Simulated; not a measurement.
# SMg, r2SCAN: a self-consistent calculation at fixed positions

Program: an electronic-structure code (development build), plane waves with its own PAW datasets. The cell is a known structure type with other elements put in, then strained and with its atoms displaced. It was generated, and needn't be a real material.

## Input

Lengths are in Å, energies in eV and positions fractional. Keys for the starting density, mixing and convergence are left out.

```yaml
crystal:
  lattice:
    - [0.133675, 2.57466, 2.647594]
    - [2.706292, 0.081448, 2.699821]
    - [2.74544, 2.666036, 0.042299]
  atoms:
    - { symbol: S, position: [0.000327, 0.010502, 0.991018] }
    - { symbol: Mg, position: [0.49551, 0.498195, 0.517554] }
kpoints:
  mp_grid: { grid: [6, 6, 6], shift: [0.0, 0.0, 0.0] }
magnetization:
  spin_polarized: false
scf:
  occupations: { method: fermi_dirac }
  lower_state_search: "off"
hamiltonian:
  pseudopotentials: { kind: paw }
  xc: r2scan
basis:
  ecutwfc: 500
```

## Result

- Free energy: -2835.5134 eV per cell, -1417.7567 eV per atom (its zero depends on the PAW datasets)
- Energy extrapolated to zero smearing: -2835.5134 eV per cell
- Valence electrons: 16
- k-points at the start of the run: 112
- Spin: not polarised

Electrons near each atom are the smooth valence density's integral over a sphere (radii in Å: S 1.32, Mg 1.40). The spheres may overlap, only waves up to 11 Å⁻¹ are summed, and the values aren't ionic charges.

| Atom | Electrons |
|---|---|
| S 1 | 5.49 |
| Mg 2 | 8.90 |

Long-wave Fourier components of the smooth valence density, as its integral over the cell times exp(-iG·r), in electrons:

| h k l | d, Å | Re | Im |
|---|---|---|---|
| 1 1 1 | 3.134 | -4.22 | 0.48 |
| 0 0 1 | 3.070 | -4.25 | 0.97 |
| 0 1 0 | 3.006 | -4.34 | -0.27 |
| 1 0 0 | 2.929 | -4.39 | -0.20 |
| 0 1 1 | 2.653 | 8.74 | -0.68 |
| 1 1 0 | 2.651 | 8.76 | 0.12 |
| 1 0 1 | 2.575 | 8.49 | -0.44 |
| 1 1 2 | 1.912 | 6.09 | -0.98 |
| 1 2 1 | 1.910 | 6.18 | -0.38 |
| 0 1 -1 | 1.853 | 5.91 | 0.61 |
| 1 0 -1 | 1.843 | 5.88 | 0.73 |
| 2 1 1 | 1.842 | 5.91 | -0.24 |
| 1 -1 0 | 1.790 | 5.71 | 0.11 |
| 1 2 2 | 1.641 | -4.83 | 0.84 |

This state isn't known to be the ground state.
